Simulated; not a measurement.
# Pr2Se6Ce2, r2SCAN: a self-consistent calculation at fixed positions

Program: an electronic-structure code (development build), plane waves with its own PAW datasets. The cell is a known structure type with other elements put in, at an estimated volume. It was generated, and needn't be a real material.

## Input

Lengths are in Å, energies in eV and positions fractional. Keys for the starting density, mixing and convergence are left out.

```yaml
crystal:
  lattice:
    - [4.060648, 0.0, 0.0]
    - [2.030324, -6.600373, 0.0]
    - [0.0, 0.0, -9.979695]
  atoms:
    - { symbol: Pr, position: [0.74829, 0.50342, 0.75] }
    - { symbol: Pr, position: [0.25171, 0.49658, 0.25] }
    - { symbol: Se, position: [0.35599, 0.28802, 0.93736] }
    - { symbol: Se, position: [0.64401, 0.71198, 0.43736] }
    - { symbol: Se, position: [0.64401, 0.71198, 0.06264] }
    - { symbol: Se, position: [0.35599, 0.28802, 0.56264] }
    - { symbol: Ce, position: [0.0, 0.0, 0.0] }
    - { symbol: Ce, position: [0.0, 0.0, 0.5] }
    - { symbol: Se, position: [0.08671, 0.82658, 0.75] }
    - { symbol: Se, position: [0.91329, 0.17342, 0.25] }
kpoints:
  mp_grid: { grid: [5, 3, 2], shift: [0.5, 0.5, 0.0] }
magnetization:
  spin_polarized: false
scf:
  occupations: { method: gaussian, width: 0.1005 }
hamiltonian:
  pseudopotentials: { kind: paw }
  xc: r2scan
basis:
  ecutwfc: 500
```

## Result

- Free energy: -59962.7728 eV per cell, -5996.2773 eV per atom (its zero depends on the PAW datasets)
- Energy extrapolated to zero smearing: -59962.6215 eV per cell
- Valence electrons: 146
- k-points at the start of the run: 16 (the crystal's symmetry wasn't imposed)
- Spin: not polarised

Electrons near each atom are the smooth valence density's integral over a sphere (radii in Å: Pr 1.40, Se 1.40, Ce 1.40). The spheres may overlap, only waves up to 11 Å⁻¹ are summed, and the values aren't ionic charges.

| Atom | Electrons |
|---|---|
| Pr 1 | 10.33 |
| Pr 2 | 10.33 |
| Se 3 | 15.16 |
| Se 4 | 15.16 |
| Se 5 | 15.16 |
| Se 6 | 15.16 |
| Ce 7 | 9.35 |
| Ce 8 | 9.35 |
| Se 9 | 15.28 |
| Se 10 | 15.28 |

Long-wave Fourier components of the smooth valence density, as its integral over the cell times exp(-iG·r), in electrons:

| h k l | d, Å | Re | Im |
|---|---|---|---|
| 0 1 0 | 6.600 | -2.28 | 0.00 |
| 0 1 1 | 5.505 | -4.40 | 0.00 |
| 0 1 -1 | 5.505 | 4.40 | 0.00 |
| 0 0 2 | 4.990 | 9.33 | 0.00 |
| 0 1 2 | 3.980 | 8.27 | 0.00 |
| 0 1 -2 | 3.980 | 8.27 | 0.00 |
| 1 0 0 | 3.881 | 3.05 | 0.00 |
| 1 1 0 | 3.881 | 3.05 | 0.00 |
| 1 0 1 | 3.617 | 13.4 | 0.00 |
| 1 0 -1 | 3.617 | -13.5 | 0.00 |
| 1 1 1 | 3.617 | -13.4 | 0.00 |
| 1 1 -1 | 3.617 | 13.5 | 0.00 |
| 0 2 0 | 3.300 | -31.4 | 0.00 |
| 0 2 1 | 3.133 | -25.9 | 0.00 |

This state isn't known to be the ground state.
